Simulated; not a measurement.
# Bi4Ni2Pr2, PBE: a self-consistent calculation at fixed positions

Program: an electronic-structure code (development build), plane waves with its own PAW datasets. The cell is a known structure type with other elements put in, then strained and with its atoms displaced. It was generated, and needn't be a real material.

## Input

Lengths are in Å, energies in eV and positions fractional. Keys for the starting density, mixing and convergence are left out.

```yaml
crystal:
  lattice:
    - [4.401391, -0.004331, 0.080226]
    - [-0.004331, 4.149391, 0.001556]
    - [0.189385, 0.003673, 10.860592]
  atoms:
    - { symbol: Bi, position: [0.289715, 0.19691, 0.651605] }
    - { symbol: Bi, position: [0.773652, 0.79104, 0.338252] }
    - { symbol: Ni, position: [0.803502, 0.155011, 0.994044] }
    - { symbol: Ni, position: [0.218333, 0.766847, 0.020736] }
    - { symbol: Pr, position: [0.203613, 0.29224, 0.261178] }
    - { symbol: Pr, position: [0.678313, 0.726343, 0.732609] }
    - { symbol: Bi, position: [0.820315, 0.313147, 0.496509] }
    - { symbol: Bi, position: [0.258702, 0.716091, 0.477449] }
kpoints:
  mp_grid: { grid: [4, 4, 2], shift: [0.0, 0.5, 0.5] }
magnetization:
  spin_polarized: false
scf:
  occupations: { method: fermi_dirac }
  lower_state_search: "off"
hamiltonian:
  pseudopotentials: { kind: paw }
  xc: pbe
basis:
  ecutwfc: 420
```

## Result

- Free energy: -75120.1283 eV per cell, -9390.0160 eV per atom (its zero depends on the PAW datasets)
- Energy extrapolated to zero smearing: -75119.6499 eV per cell
- Valence electrons: 122
- k-points at the start of the run: 16
- Spin: not polarised

Electrons near each atom are the smooth valence density's integral over a sphere (radii in Å: Bi 1.40, Ni 1.38, Pr 1.40). The spheres may overlap, only waves up to 11 Å⁻¹ are summed, and the values aren't ionic charges.

| Atom | Electrons |
|---|---|
| Bi 1 | 13.35 |
| Bi 2 | 13.44 |
| Ni 3 | 17.03 |
| Ni 4 | 17.06 |
| Pr 5 | 10.63 |
| Pr 6 | 10.59 |
| Bi 7 | 13.52 |
| Bi 8 | 13.53 |

Long-wave Fourier components of the smooth valence density, as its integral over the cell times exp(-iG·r), in electrons:

| h k l | d, Å | Re | Im |
|---|---|---|---|
| 0 0 1 | 10.855 | -10.9 | -4.48 |
| 0 0 2 | 5.428 | 27.3 | -0.47 |
| 1 0 0 | 4.399 | 10.0 | -1.93 |
| 0 1 0 | 4.149 | 6.86 | 3.55 |
| 1 0 1 | 4.129 | 3.55 | -8.88 |
| 1 0 -1 | 4.027 | 6.60 | 9.96 |
| 0 1 1 | 3.877 | 17.9 | 3.94 |
| 0 1 -1 | 3.875 | 8.31 | 0.14 |
| 0 0 3 | 3.618 | 32.7 | -6.48 |
| 1 0 2 | 3.479 | -4.45 | 2.84 |
| 1 0 -2 | 3.360 | 27.9 | -5.10 |
| 0 1 2 | 3.298 | -5.43 | -0.21 |
| 0 1 -2 | 3.295 | 15.2 | 2.18 |
| 1 -1 0 | 3.022 | -12.0 | 10.5 |

This state isn't known to be the ground state.
